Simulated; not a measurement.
# Ta2O5, PBE: a self-consistent calculation at fixed positions

Program: an electronic-structure code (development build), plane waves with its own PAW datasets. The cell matches entry 2102124 of the Crystallography Open Database, at 1.000 times its volume per atom.

## Input

Lengths are in Å, energies in eV and positions fractional. Keys for the starting density, mixing and convergence are left out.

```yaml
crystal:
  lattice:
    - [2.6126, 2.34955, 0.0]
    - [2.6126, -2.34955, 0.0]
    - [1.82822, 0.0, -5.56057]
  atoms:
    - { symbol: Ta, position: [0.2172, 0.2172, 0.7304] }
    - { symbol: Ta, position: [0.7828, 0.7828, 0.2696] }
    - { symbol: O, position: [0.353, 0.025, 0.066] }
    - { symbol: O, position: [0.975, 0.647, 0.934] }
    - { symbol: O, position: [0.771, 0.409, 0.677] }
    - { symbol: O, position: [0.591, 0.229, 0.323] }
    - { symbol: O, position: [0.201, 0.799, 0.5] }
kpoints:
  mp_grid: { grid: [5, 5, 3], shift: [0.5, 0.5, 0.0] }
magnetization:
  spin_polarized: false
scf:
  occupations: { method: fermi_dirac, width: 0.0546 }
  lower_state_search: "off"
hamiltonian:
  pseudopotentials: { kind: paw }
  xc: pbe
basis:
  ecutwfc: 420
```

## Result

- Free energy: -22702.4734 eV per cell, -3243.2105 eV per atom (its zero depends on the PAW datasets)
- Energy extrapolated to zero smearing: -22702.4733 eV per cell
- Valence electrons: 56
- k-points at the start of the run: 24
- Spin: not polarised

Electrons near each atom are the smooth valence density's integral over a sphere (radii in Å: Ta 1.40, O 0.95). The spheres may overlap, only waves up to 11 Å⁻¹ are summed, and the values aren't ionic charges.

| Atom | Electrons |
|---|---|
| Ta 1 | 12.03 |
| Ta 2 | 12.03 |
| O 3 | 5.76 |
| O 4 | 5.76 |
| O 5 | 6.01 |
| O 6 | 6.01 |
| O 7 | 5.81 |

Long-wave Fourier components of the smooth valence density, as its integral over the cell times exp(-iG·r), in electrons:

| h k l | d, Å | Re | Im |
|---|---|---|---|
| 0 0 1 | 5.561 | -2.67 | 0.00 |
| 0 1 0 | 3.413 | 2.89 | 0.32 |
| 1 0 0 | 3.413 | 2.89 | -0.32 |
| 0 1 1 | 3.235 | 11.1 | -5.64 |
| 1 0 1 | 3.235 | 11.1 | 5.64 |
| 0 0 2 | 2.780 | -6.49 | 0.00 |
| 0 1 -1 | 2.665 | -6.41 | 7.69 |
| 1 0 -1 | 2.665 | -6.41 | -7.69 |
| 1 1 1 | 2.587 | -1.24 | 0.00 |
| 1 1 0 | 2.482 | -7.55 | 0.00 |
| 0 1 2 | 2.425 | -1.94 | 7.56 |
| 1 0 2 | 2.425 | -1.94 | -7.56 |
| 1 -1 0 | 2.350 | -2.00 | -14.3 |
| 1 1 2 | 2.229 | -3.59 | 0.00 |

This state isn't known to be the ground state.
